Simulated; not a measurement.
# Ba4Tb4F24Tl, PBE: a self-consistent calculation at fixed positions

Program: an electronic-structure code (development build), plane waves with its own PAW datasets. The cell is a crystal's, with a point defect. It was generated, and needn't be a real material.

## Input

Lengths are in Å, energies in eV and positions fractional. Keys for the starting density, mixing and convergence are left out.

```yaml
crystal:
  lattice:
    - [3.726062, 5.721315, 0.328632]
    - [3.830728, -6.107197, -5.816234]
    - [-4.11768, 5.669984, -5.56217]
  atoms:
    - { symbol: Ba, position: [0.240753, 0.15421, 0.405218] }
    - { symbol: Ba, position: [0.255353, 0.654299, 0.899645] }
    - { symbol: Ba, position: [0.743949, 0.342835, 0.097302] }
    - { symbol: Ba, position: [0.752109, 0.847932, 0.595758] }
    - { symbol: Tb, position: [0.260737, 0.622826, 0.361337] }
    - { symbol: Tb, position: [0.246054, 0.119431, 0.875248] }
    - { symbol: Tb, position: [0.749377, 0.865616, 0.124171] }
    - { symbol: Tb, position: [0.752497, 0.375606, 0.629055] }
    - { symbol: F, position: [0.420342, 0.70667, 0.143472] }
    - { symbol: F, position: [0.439637, 0.21818, 0.640147] }
    - { symbol: F, position: [0.070338, 0.383772, 0.454287] }
    - { symbol: F, position: [0.058871, 0.887811, 0.960112] }
    - { symbol: F, position: [0.56549, 0.779101, 0.353796] }
    - { symbol: F, position: [0.571575, 0.296154, 0.858272] }
    - { symbol: F, position: [0.930958, 0.118248, 0.043088] }
    - { symbol: F, position: [0.925324, 0.612607, 0.555716] }
    - { symbol: F, position: [0.677897, 0.338238, 0.40739] }
    - { symbol: F, position: [0.68605, 0.832485, 0.903235] }
    - { symbol: F, position: [0.816187, 0.651, 0.085117] }
    - { symbol: F, position: [0.833825, 0.155654, 0.58802] }
    - { symbol: F, position: [0.932492, 0.97074, 0.291793] }
    - { symbol: F, position: [0.928452, 0.461009, 0.787714] }
    - { symbol: F, position: [0.568703, 0.03668, 0.2098] }
    - { symbol: F, position: [0.560971, 0.546611, 0.721543] }
    - { symbol: F, position: [0.322841, 0.149348, 0.087377] }
    - { symbol: F, position: [0.326197, 0.663302, 0.585692] }
    - { symbol: F, position: [0.175958, 0.848814, 0.409998] }
    - { symbol: F, position: [0.183607, 0.348632, 0.920483] }
    - { symbol: F, position: [0.060839, 0.533706, 0.221087] }
    - { symbol: F, position: [0.062918, 0.033921, 0.713677] }
    - { symbol: F, position: [0.430923, 0.45959, 0.2854] }
    - { symbol: F, position: [0.429824, 0.955902, 0.790917] }
    - { symbol: Tl, position: [0.952392, 0.696959, 0.28419] }
kpoints:
  mp_grid: { grid: [3, 2, 2], shift: [0.5, 0.0, 0.5] }
magnetization:
  spin_polarized: false
scf:
  occupations: { method: fermi_dirac }
  lower_state_search: "off"
hamiltonian:
  pseudopotentials: { kind: paw }
  xc: pbe
basis:
  ecutwfc: 420
```

## Result

- Free energy: -94434.6551 eV per cell, -2861.6562 eV per atom (its zero depends on the PAW datasets)
- Energy extrapolated to zero smearing: -94433.0173 eV per cell
- Valence electrons: 297
- k-points at the start of the run: 6
- Spin: not polarised

Electrons near each atom are the smooth valence density's integral over a sphere (radii in Å: Ba 1.40, Tb 1.40, F 0.96, Tl 1.40). The spheres may overlap, only waves up to 11 Å⁻¹ are summed, and the values aren't ionic charges.

| Atom | Electrons |
|---|---|
| Ba 1 | 7.35 |
| Ba 2 | 7.34 |
| Ba 3 | 7.35 |
| Ba 4 | 7.37 |
| Tb 5 | 17.46 |
| Tb 6 | 17.13 |
| Tb 7 | 17.17 |
| Tb 8 | 17.20 |
| F 9 | 6.79 |
| F 10 | 6.75 |
| F 11 | 6.71 |
| F 12 | 6.73 |
| F 13 | 6.79 |
| F 14 | 6.75 |
| F 15 | 6.70 |
| F 16 | 6.70 |
| F 17 | 6.72 |
| F 18 | 6.72 |
| F 19 | 6.76 |
| F 20 | 6.68 |
| F 21 | 6.75 |
| F 22 | 6.77 |
| F 23 | 6.67 |
| F 24 | 6.67 |
| F 25 | 6.73 |
| F 26 | 6.72 |
| F 27 | 6.74 |
| F 28 | 6.68 |
| F 29 | 6.96 |
| F 30 | 6.75 |
| F 31 | 6.70 |
| F 32 | 6.68 |
| Tl 33 | 11.88 |

Long-wave Fourier components of the smooth valence density, as its integral over the cell times exp(-iG·r), in electrons:

| h k l | d, Å | Re | Im |
|---|---|---|---|
| 0 0 1 | 8.575 | -0.60 | -11.7 |
| 0 1 0 | 8.566 | -4.99 | 11.9 |
| 0 1 -1 | 6.544 | -9.51 | -5.04 |
| 1 0 0 | 6.271 | 9.91 | 3.98 |
| 1 -1 0 | 6.069 | 3.13 | -9.05 |
| 1 -1 1 | 5.787 | 56.1 | 0.97 |
| 0 1 1 | 5.670 | 74.3 | 3.43 |
| 1 0 1 | 5.589 | -2.32 | -9.25 |
| 1 0 -1 | 4.660 | -2.93 | 6.66 |
| 1 1 0 | 4.430 | -2.40 | 3.65 |
| 1 -1 -1 | 4.401 | 4.69 | -0.34 |
| 0 0 2 | 4.287 | -10.8 | 4.82 |
| 0 2 0 | 4.283 | -9.13 | -6.01 |
| 1 -2 1 | 4.266 | 2.82 | 5.59 |

This state isn't known to be the ground state.
